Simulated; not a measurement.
# Y4Hg2P4, PBE: a self-consistent calculation at fixed positions

Program: an electronic-structure code (development build), plane waves with its own PAW datasets. The cell is a known structure type with other elements put in, at an estimated volume. It was generated, and needn't be a real material.

## Input

Lengths are in Å, energies in eV and positions fractional. Keys for the starting density, mixing and convergence are left out.

```yaml
crystal:
  lattice:
    - [4.14267, 0.0, 0.0]
    - [2.071335, -7.895735, 0.0]
    - [0.0, 0.0, -7.239583]
  atoms:
    - { symbol: "Y", position: [0.70535, 0.5893, 0.53265] }
    - { symbol: "Y", position: [0.29465, 0.4107, 0.03265] }
    - { symbol: "Y", position: [0.53542, 0.92916, 0.20223] }
    - { symbol: "Y", position: [0.46458, 0.07084, 0.70223] }
    - { symbol: Hg, position: [0.90593, 0.18814, 0.35003] }
    - { symbol: Hg, position: [0.09407, 0.81186, 0.85003] }
    - { symbol: P, position: [0.93936, 0.12128, 0.9999] }
    - { symbol: P, position: [0.06064, 0.87872, 0.4999] }
    - { symbol: P, position: [0.66727, 0.66546, 0.9285] }
    - { symbol: P, position: [0.33273, 0.33454, 0.4285] }
kpoints:
  mp_grid: { grid: [5, 3, 3], shift: [0.5, 0.0, 0.5] }
magnetization:
  spin_polarized: false
scf:
  occupations: { method: fermi_dirac }
  lower_state_search: "off"
hamiltonian:
  pseudopotentials: { kind: paw }
  xc: pbe
basis:
  ecutwfc: 420
```

## Result

- Free energy: -46050.7747 eV per cell, -4605.0775 eV per atom (its zero depends on the PAW datasets)
- Energy extrapolated to zero smearing: -46050.6329 eV per cell
- Valence electrons: 104
- k-points at the start of the run: 16
- Spin: not polarised

Electrons near each atom are the smooth valence density's integral over a sphere (radii in Å: Y 1.40, Hg 1.40, P 1.39). The spheres may overlap, only waves up to 11 Å⁻¹ are summed, and the values aren't ionic charges.

| Atom | Electrons |
|---|---|
| Y 1 | 8.78 |
| Y 2 | 8.78 |
| Y 3 | 8.89 |
| Y 4 | 8.89 |
| Hg 5 | 18.88 |
| Hg 6 | 18.88 |
| P 7 | 4.55 |
| P 8 | 4.55 |
| P 9 | 4.69 |
| P 10 | 4.69 |

Long-wave Fourier components of the smooth valence density, as its integral over the cell times exp(-iG·r), in electrons:

| h k l | d, Å | Re | Im |
|---|---|---|---|
| 0 1 0 | 7.896 | 17.0 | 0.00 |
| 0 1 1 | 5.336 | -23.1 | 12.5 |
| 0 1 -1 | 5.336 | 23.1 | 12.5 |
| 1 0 0 | 4.007 | 10.3 | 0.00 |
| 1 1 0 | 4.007 | 10.3 | 0.00 |
| 0 2 0 | 3.948 | -9.38 | 0.00 |
| 0 0 2 | 3.620 | 0.51 | 18.8 |
| 1 0 1 | 3.506 | 10.9 | -14.2 |
| 1 0 -1 | 3.506 | -10.9 | -14.2 |
| 1 1 1 | 3.506 | -10.9 | 14.2 |
| 1 1 -1 | 3.506 | 10.9 | 14.2 |
| 0 2 1 | 3.466 | -2.64 | 16.4 |
| 0 2 -1 | 3.466 | 2.64 | 16.4 |
| 0 1 2 | 3.291 | -18.8 | 5.91 |

This state isn't known to be the ground state.
